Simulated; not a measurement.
# N4Np2, a composed functional: a self-consistent calculation at fixed positions

Program: an electronic-structure code (development build), plane waves with its own PAW datasets. The cell is a known structure type with other elements put in, at an estimated volume. It was generated, and needn't be a real material.

## Input

Lengths are in Å, energies in eV and positions fractional. Keys for the starting density, mixing and convergence are left out.

```yaml
crystal:
  lattice:
    - [0.0, 3.409149, 3.409149]
    - [3.409149, 0.0, 3.409149]
    - [3.409149, 3.409149, 0.0]
  atoms:
    - { symbol: "N", position: [0.625, 0.625, 0.625] }
    - { symbol: "N", position: [0.125, 0.625, 0.625] }
    - { symbol: "N", position: [0.625, 0.625, 0.125] }
    - { symbol: "N", position: [0.625, 0.125, 0.625] }
    - { symbol: Np, position: [0.0, 0.0, 0.0] }
    - { symbol: Np, position: [0.25, 0.25, 0.25] }
kpoints:
  mp_grid: { grid: [3, 3, 3], shift: [0, 0, 0] }
magnetization:
  spin_polarized: false
scf:
  occupations: { method: fermi_dirac }
hamiltonian:
  pseudopotentials: { kind: paw }
  xc:
    exchange: pbe
    correlation: pbe
    exx: { coeff: 0.356, omega: 0.138 }
basis:
  ecutwfc: 420
```

## Result

The hybrid ran on the mesh above. Its free energy and density were then corrected to a 5×5×5 mesh, by adding the change that a PBE run showed between the two meshes.

- Free energy: -30646.0425 eV per cell, -5107.6738 eV per atom (its zero depends on the PAW datasets)
- Valence electrons: 50
- Spin: not polarised

Electrons near each atom are the smooth valence density's integral over a sphere (radii in Å: N 1.02, Np 1.40). The spheres may overlap, only waves up to 11 Å⁻¹ are summed, and the values aren't ionic charges.

| Atom | Electrons |
|---|---|
| N 1 | 4.42 |
| N 2 | 4.42 |
| N 3 | 4.42 |
| N 4 | 4.42 |
| Np 5 | 12.10 |
| Np 6 | 12.10 |

Long-wave Fourier components of the smooth valence density, as the integral over the cell of the density times exp(-iG·r), in electrons:

| h k l | d, Å | Re | Im |
|---|---|---|---|
| 0 1 0 | 3.937 | 3.26 | -3.26 |
| 1 0 0 | 3.937 | 3.31 | -3.31 |
| 0 0 1 | 3.937 | 3.31 | -3.31 |
| 1 1 1 | 3.937 | 3.26 | 3.26 |
| 1 0 1 | 3.409 | 0.00 | -0.07 |
| 1 -1 0 | 2.411 | 8.68 | 0.00 |
| 0 1 -1 | 2.411 | 8.74 | 0.00 |
| 1 0 -1 | 2.411 | 8.71 | 0.00 |
| 1 2 1 | 2.411 | 8.73 | 0.00 |
| 2 1 1 | 2.411 | 8.74 | 0.00 |
| 1 1 2 | 2.411 | 8.68 | 0.00 |
| 0 2 1 | 2.056 | 6.13 | 6.13 |
| 1 2 0 | 2.056 | 6.11 | 6.11 |
| 1 -1 1 | 2.056 | 6.09 | -6.09 |

A later search on this cell and these settings reached a lower state, so the state above isn't the ground state.
